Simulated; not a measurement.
# F6PdZn, BLYP: a self-consistent calculation at fixed positions

Program: an electronic-structure code (development build), plane waves with its own PAW datasets. The cell is a slab in vacuum. It was generated, and needn't be a real material.

## Input

Lengths are in Å, energies in eV and positions fractional. Keys for the starting density, mixing and convergence are left out.

```yaml
crystal:
  lattice:
    - [7.532521, 0.0, 0.0]
    - [0.645886, 5.433238, 0.0]
    - [0.0, 0.0, 19.32224779]
  atoms:
    - { symbol: F, position: [0.776447, 0.670102, 0.47427965] }
    - { symbol: F, position: [0.418816, 0.031732, 0.47850342] }
    - { symbol: F, position: [0.109189, 0.357018, 0.48879623] }
    - { symbol: F, position: [0.414227, 0.506676, 0.43990741] }
    - { symbol: F, position: [0.769104, 0.154242, 0.44002264] }
    - { symbol: F, position: [0.587442, 0.322263, 0.56009259] }
    - { symbol: Pd, position: [0.343906, 0.369851, 0.51918604] }
    - { symbol: Zn, position: [0.842389, 0.36604, 0.51924311] }
kpoints:
  mp_grid: { grid: [3, 4, 1], shift: [0.0, 0.0, 0.0] }
magnetization:
  spin_polarized: false
scf:
  occupations: { method: fermi_dirac, width: 0.0211 }
  lower_state_search: "off"
hamiltonian:
  pseudopotentials: { kind: paw }
  xc: blyp
efield:
  axis: 3
  dipole_correction: true
basis:
  ecutwfc: 420
```

## Result

- Free energy: -15172.1345 eV per cell, -1896.5168 eV per atom (its zero depends on the PAW datasets)
- Energy extrapolated to zero smearing: -15172.1205 eV per cell
- Valence electrons: 72
- k-points at the start of the run: 7
- Spin: not polarised

Electrons near each atom are the smooth valence density's integral over a sphere (radii in Å: F 0.96, Pd 1.40, Zn 1.40). The spheres may overlap, only waves up to 11 Å⁻¹ are summed, and the values aren't ionic charges.

| Atom | Electrons |
|---|---|
| F 1 | 6.56 |
| F 2 | 6.50 |
| F 3 | 6.69 |
| F 4 | 6.60 |
| F 5 | 6.49 |
| F 6 | 6.66 |
| Pd 7 | 17.57 |
| Zn 8 | 11.23 |

Long-wave Fourier components of the smooth valence density, as its integral over the cell times exp(-iG·r), in electrons:

| h k l | d, Å | Re | Im |
|---|---|---|---|
| 0 0 1 | 19.322 | -69.5 | -1.83 |
| 0 0 2 | 9.661 | 62.4 | 3.27 |
| 1 0 0 | 7.480 | -13.5 | 1.76 |
| 1 0 1 | 6.975 | 13.3 | -1.79 |
| 1 0 -1 | 6.975 | 11.9 | -0.75 |
| 0 0 3 | 6.441 | -51.9 | -4.03 |
| 1 0 2 | 5.914 | -11.4 | 0.84 |
| 1 0 -2 | 5.914 | -8.55 | -1.02 |
| 0 1 0 | 5.433 | -23.6 | -30.2 |
| 0 1 1 | 5.230 | 25.7 | 27.0 |
| 0 1 -1 | 5.230 | 20.0 | 31.3 |
| 1 0 3 | 4.881 | 8.09 | 0.85 |
| 1 0 -3 | 4.881 | 4.18 | 3.16 |
| 0 0 4 | 4.831 | 39.8 | 3.96 |

This state isn't known to be the ground state.
